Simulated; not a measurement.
# Ga4Ca2Al4, r2SCAN: a self-consistent calculation at fixed positions

Program: an electronic-structure code (development build), plane waves with its own PAW datasets. The cell is disordered. It was generated, and needn't be a real material.

## Input

Lengths are in Å, energies in eV and positions fractional. Keys for the starting density, mixing and convergence are left out.

```yaml
crystal:
  lattice:
    - [4.866911, 0.58729, 0.756047]
    - [-0.250522, 7.431641, 0.035377]
    - [0.959875, -0.620218, 5.998801]
  atoms:
    - { symbol: Ga, position: [0.346329, 0.862805, 0.252442] }
    - { symbol: Ga, position: [0.627903, 0.789061, 0.541358] }
    - { symbol: Ga, position: [0.731004, 0.94527, 0.909002] }
    - { symbol: Ga, position: [0.186278, 0.415504, 0.338949] }
    - { symbol: Ca, position: [0.414137, 0.525671, 0.873664] }
    - { symbol: Ca, position: [0.732542, 0.177746, 0.483933] }
    - { symbol: Al, position: [0.190859, 0.04942, 0.658276] }
    - { symbol: Al, position: [0.810299, 0.631239, 0.117168] }
    - { symbol: Al, position: [0.109724, 0.710883, 0.607594] }
    - { symbol: Al, position: [0.208549, 0.132196, 0.059483] }
kpoints:
  mp_grid: { grid: [4, 3, 3], shift: [0.5, 0.5, 0.0] }
magnetization:
  spin_polarized: false
scf:
  occupations: { method: fermi_dirac, width: 0.0515 }
  lower_state_search: "off"
hamiltonian:
  pseudopotentials: { kind: paw }
  xc: r2scan
basis:
  ecutwfc: 500
```

## Result

- Free energy: -20964.3270 eV per cell, -2096.4327 eV per atom (its zero depends on the PAW datasets)
- Energy extrapolated to zero smearing: -20964.3127 eV per cell
- Valence electrons: 84
- k-points at the start of the run: 18
- Spin: not polarised

Electrons near each atom are the smooth valence density's integral over a sphere (radii in Å: Ga 1.40, Ca 1.40, Al 1.40). The spheres may overlap, only waves up to 11 Å⁻¹ are summed, and the values aren't ionic charges.

| Atom | Electrons |
|---|---|
| Ga 1 | 12.25 |
| Ga 2 | 12.29 |
| Ga 3 | 12.16 |
| Ga 4 | 12.00 |
| Ca 5 | 8.54 |
| Ca 6 | 8.50 |
| Al 7 | 2.29 |
| Al 8 | 1.97 |
| Al 9 | 2.28 |
| Al 10 | 2.13 |

Long-wave Fourier components of the smooth valence density, as the integral over the cell of the density times exp(-iG·r), in electrons:

| h k l | d, Å | Re | Im |
|---|---|---|---|
| 0 1 0 | 7.342 | 8.58 | 13.9 |
| 0 0 1 | 5.788 | -9.48 | -6.36 |
| 0 1 -1 | 4.873 | 5.14 | -1.03 |
| 1 0 0 | 4.709 | -15.3 | 0.62 |
| 1 0 1 | 4.357 | -19.5 | -5.39 |
| 0 1 1 | 4.277 | -0.44 | 4.75 |
| 1 1 0 | 4.203 | -8.60 | 4.88 |
| 1 1 1 | 3.767 | -3.78 | 10.9 |
| 1 -1 0 | 3.761 | -1.08 | 31.3 |
| 1 -1 1 | 3.727 | 4.53 | 10.2 |
| 0 2 0 | 3.671 | 4.24 | 19.5 |
| 0 2 -1 | 3.306 | 6.71 | -5.04 |
| 1 0 -1 | 3.207 | 18.6 | 1.89 |
| 1 1 -1 | 3.124 | 15.3 | 2.94 |

This state isn't known to be the ground state.
